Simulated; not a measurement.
# I2V2O2, PBE: a self-consistent calculation at fixed positions

Program: an electronic-structure code (development build), plane waves with its own PAW datasets. The cell is a known structure type with other elements put in, then strained and with its atoms displaced. It was generated, and needn't be a real material.

## Input

Lengths are in Å, energies in eV and positions fractional. Keys for the starting density, mixing and convergence are left out.

```yaml
crystal:
  lattice:
    - [3.797605, 0.002586, 0.024026]
    - [0.002586, 3.801982, 1.2e-05]
    - [0.055132, 2.8e-05, 8.696734]
  atoms:
    - { symbol: I, position: [0.249049, 0.286386, 0.659519] }
    - { symbol: I, position: [0.733876, 0.760981, 0.363552] }
    - { symbol: V, position: [0.209351, 0.232693, 0.206765] }
    - { symbol: V, position: [0.755636, 0.752359, 0.792569] }
    - { symbol: O, position: [0.744708, 0.26926, 0.988724] }
    - { symbol: O, position: [0.252509, 0.734189, 0.991392] }
kpoints:
  mp_grid: { grid: [5, 5, 2], shift: [0.0, 0.5, 0.5] }
magnetization:
  spin_polarized: false
scf:
  occupations: { method: fermi_dirac }
  lower_state_search: "off"
hamiltonian:
  pseudopotentials: { kind: paw }
  xc: pbe
basis:
  ecutwfc: 420
```

## Result

- Free energy: -21978.7127 eV per cell, -3663.1188 eV per atom (its zero depends on the PAW datasets)
- Energy extrapolated to zero smearing: -21978.4996 eV per cell
- Valence electrons: 72
- k-points at the start of the run: 25
- Spin: not polarised

Electrons near each atom are the smooth valence density's integral over a sphere (radii in Å: I 1.40, V 1.40, O 0.95). The spheres may overlap, only waves up to 11 Å⁻¹ are summed, and the values aren't ionic charges.

| Atom | Electrons |
|---|---|
| I 1 | 15.12 |
| I 2 | 15.09 |
| V 3 | 11.45 |
| V 4 | 11.55 |
| O 5 | 5.30 |
| O 6 | 5.30 |

Long-wave Fourier components of the smooth valence density, as its integral over the cell times exp(-iG·r), in electrons:

| h k l | d, Å | Re | Im |
|---|---|---|---|
| 0 0 1 | 8.696 | -0.61 | 2.11 |
| 0 0 2 | 4.348 | -14.0 | 2.32 |
| 0 1 0 | 3.802 | -1.82 | 0.35 |
| 1 0 0 | 3.797 | 1.39 | 0.24 |
| 1 0 1 | 3.496 | 2.03 | -2.23 |
| 0 1 -1 | 3.484 | -0.42 | 2.25 |
| 0 1 1 | 3.484 | 0.67 | -5.15 |
| 1 0 -1 | 3.464 | 0.32 | -0.23 |
| 0 0 3 | 2.899 | 14.8 | -2.41 |
| 1 0 2 | 2.878 | -28.7 | 0.47 |
| 0 1 -2 | 2.862 | 25.1 | 0.35 |
| 0 1 2 | 2.862 | -27.0 | 4.68 |
| 1 0 -2 | 2.842 | 24.2 | 4.31 |
| 1 1 0 | 2.689 | -24.7 | -0.67 |

This state isn't known to be the ground state.
